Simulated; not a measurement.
# Mn9Zn3N3, PBE: a self-consistent calculation at fixed positions

Program: an electronic-structure code (development build), plane waves with its own PAW datasets. The cell is a slab in vacuum. It was generated, and needn't be a real material.

## Input

Lengths are in Å, energies in eV and positions fractional. Keys for the starting density, mixing and convergence are left out.

```yaml
crystal:
  lattice:
    - [5.645541, 0.0, 0.0]
    - [-0.163029, -3.984146, 0.0]
    - [0.0, 0.0, 19.302095]
  atoms:
    - { symbol: Mn, position: [0.853937, 0.981048, 0.100486] }
    - { symbol: Mn, position: [0.386584, 0.971758, 0.254362] }
    - { symbol: Mn, position: [0.914454, 0.970356, 0.384268] }
    - { symbol: Mn, position: [0.146151, 0.513731, 0.04258] }
    - { symbol: Mn, position: [0.597027, 0.449007, 0.180718] }
    - { symbol: Mn, position: [0.144315, 0.48779, 0.310297] }
    - { symbol: Mn, position: [0.600231, 0.50647, 0.04959] }
    - { symbol: Mn, position: [0.109035, 0.497031, 0.173354] }
    - { symbol: Mn, position: [0.581093, 0.456151, 0.333187] }
    - { symbol: Zn, position: [0.355919, 0.029342, 0.10347] }
    - { symbol: Zn, position: [0.889253, 0.946422, 0.241271] }
    - { symbol: Zn, position: [0.361457, 0.975364, 0.394046] }
    - { symbol: "N", position: [0.890472, 0.535409, 0.099684] }
    - { symbol: "N", position: [0.402053, 0.486122, 0.253661] }
    - { symbol: "N", position: [0.85323, 0.425512, 0.391776] }
kpoints:
  mp_grid: { grid: [3, 5, 1], shift: [0.5, 0.0, 0.0] }
magnetization:
  spin_polarized: false
scf:
  occupations: { method: fermi_dirac }
  lower_state_search: "off"
hamiltonian:
  pseudopotentials: { kind: paw }
  xc: pbe
basis:
  ecutwfc: 420
```

## Result

- Free energy: -46189.8854 eV per cell, -3079.3257 eV per atom (its zero depends on the PAW datasets)
- Energy extrapolated to zero smearing: -46189.3986 eV per cell
- Valence electrons: 186
- k-points at the start of the run: 8
- Spin: not polarised

Electrons near each atom are the smooth valence density's integral over a sphere (radii in Å: Mn 1.40, Zn 1.40, N 1.02). The spheres may overlap, only waves up to 11 Å⁻¹ are summed, and the values aren't ionic charges.

| Atom | Electrons |
|---|---|
| Mn 1 | 14.87 |
| Mn 2 | 14.80 |
| Mn 3 | 14.58 |
| Mn 4 | 14.71 |
| Mn 5 | 14.92 |
| Mn 6 | 14.90 |
| Mn 7 | 14.63 |
| Mn 8 | 14.77 |
| Mn 9 | 15.06 |
| Zn 10 | 11.41 |
| Zn 11 | 11.28 |
| Zn 12 | 11.16 |
| N 13 | 5.20 |
| N 14 | 5.26 |
| N 15 | 4.77 |

Long-wave Fourier components of the smooth valence density, as its integral over the cell times exp(-iG·r), in electrons:

| h k l | d, Å | Re | Im |
|---|---|---|---|
| 0 0 1 | 19.302 | 29.9 | -133 |
| 0 0 2 | 9.651 | -27.4 | -15.7 |
| 0 0 3 | 6.434 | 21.2 | -33.6 |
| 1 0 0 | 5.641 | -0.01 | -4.76 |
| 1 0 1 | 5.414 | -4.90 | 2.60 |
| 1 0 -1 | 5.414 | 5.03 | -1.45 |
| 1 0 2 | 4.870 | 9.78 | 6.00 |
| 1 0 -2 | 4.870 | 3.32 | 8.37 |
| 0 0 4 | 4.825 | -23.4 | -28.2 |
| 1 0 3 | 4.242 | 8.62 | -15.4 |
| 1 0 -3 | 4.242 | -14.7 | 4.91 |
| 0 1 0 | 3.984 | -18.4 | 0.68 |
| 0 1 1 | 3.902 | -22.1 | 10.8 |
| 0 1 -1 | 3.902 | -21.4 | -8.92 |

This state isn't known to be the ground state.
